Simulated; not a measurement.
# Cd2Au2Pb4Cs2, r2SCANh: a self-consistent calculation at fixed positions

Program: an electronic-structure code (development build), plane waves with its own PAW datasets. The cell is a known structure type with other elements put in, at an estimated volume. It was generated, and needn't be a real material.

## Input

Lengths are in Å, energies in eV and positions fractional. Keys for the starting density, mixing and convergence are left out.

```yaml
crystal:
  lattice:
    - [6.945241, 0.0, 0.0]
    - [3.47262, -7.413862, 0.0]
    - [0.0, 0.0, -6.3688]
  atoms:
    - { symbol: Cd, position: [0.75, 0.0, 0.5] }
    - { symbol: Cd, position: [0.25, 0.0, 0.5] }
    - { symbol: Au, position: [0.5, 0.0, 0.0] }
    - { symbol: Au, position: [0.0, 0.0, 0.0] }
    - { symbol: Pb, position: [0.6087, 0.7826, 0.7119] }
    - { symbol: Pb, position: [0.8913, 0.2174, 0.7119] }
    - { symbol: Pb, position: [0.3913, 0.2174, 0.2881] }
    - { symbol: Pb, position: [0.1087, 0.7826, 0.2881] }
    - { symbol: Cs, position: [0.25, 0.5, 0.7719] }
    - { symbol: Cs, position: [0.75, 0.5, 0.2281] }
kpoints:
  mp_grid: { grid: [2, 1, 2], shift: [0, 0, 0] }
magnetization:
  spin_polarized: false
scf:
  occupations: { method: methfessel_paxton, width: 0.0103 }
hamiltonian:
  pseudopotentials: { kind: paw }
  xc: r2scanh
basis:
  ecutwfc: 500
```

## Result

The hybrid ran on the mesh above. Its free energy and density were then corrected to a 3×3×3 mesh, by adding the change that an r2SCAN run showed between the two meshes.

- Free energy: -101909.1673 eV per cell, -10190.9167 eV per atom (its zero depends on the PAW datasets)
- Valence electrons: 152
- k-points at the start of the run: 4
- Spin: not polarised

Electrons near each atom are the smooth valence density's integral over a sphere (radii in Å: Cd 1.40, Au 1.40, Pb 1.40, Cs 1.40). The spheres may overlap, only waves up to 11 Å⁻¹ are summed, and the values aren't ionic charges.

| Atom | Electrons |
|---|---|
| Cd 1 | 18.93 |
| Cd 2 | 18.93 |
| Au 3 | 18.07 |
| Au 4 | 18.07 |
| Pb 5 | 12.25 |
| Pb 6 | 12.25 |
| Pb 7 | 12.25 |
| Pb 8 | 12.25 |
| Cs 9 | 6.69 |
| Cs 10 | 6.69 |

Long-wave Fourier components of the smooth valence density, as its integral over the cell times exp(-iG·r), in electrons:

| h k l | d, Å | Re | Im |
|---|---|---|---|
| 0 1 0 | 7.414 | 67.7 | 0.00 |
| 0 0 1 | 6.369 | -11.8 | 0.00 |
| 0 1 1 | 4.831 | -5.86 | 0.00 |
| 0 1 -1 | 4.831 | -5.86 | 0.00 |
| 1 0 1 | 4.475 | -14.9 | 0.00 |
| 1 0 -1 | 4.475 | 14.9 | 0.00 |
| 1 1 1 | 4.475 | 14.9 | 0.00 |
| 1 1 -1 | 4.475 | -14.9 | 0.00 |
| 0 2 0 | 3.707 | 33.0 | 0.00 |
| 2 1 0 | 3.473 | 39.1 | 0.00 |
| 1 2 1 | 3.404 | 36.3 | 0.00 |
| 1 2 -1 | 3.404 | -36.3 | 0.00 |
| 1 -1 1 | 3.404 | -36.3 | 0.00 |
| 1 -1 -1 | 3.404 | 36.3 | 0.00 |

This state isn't known to be the ground state.
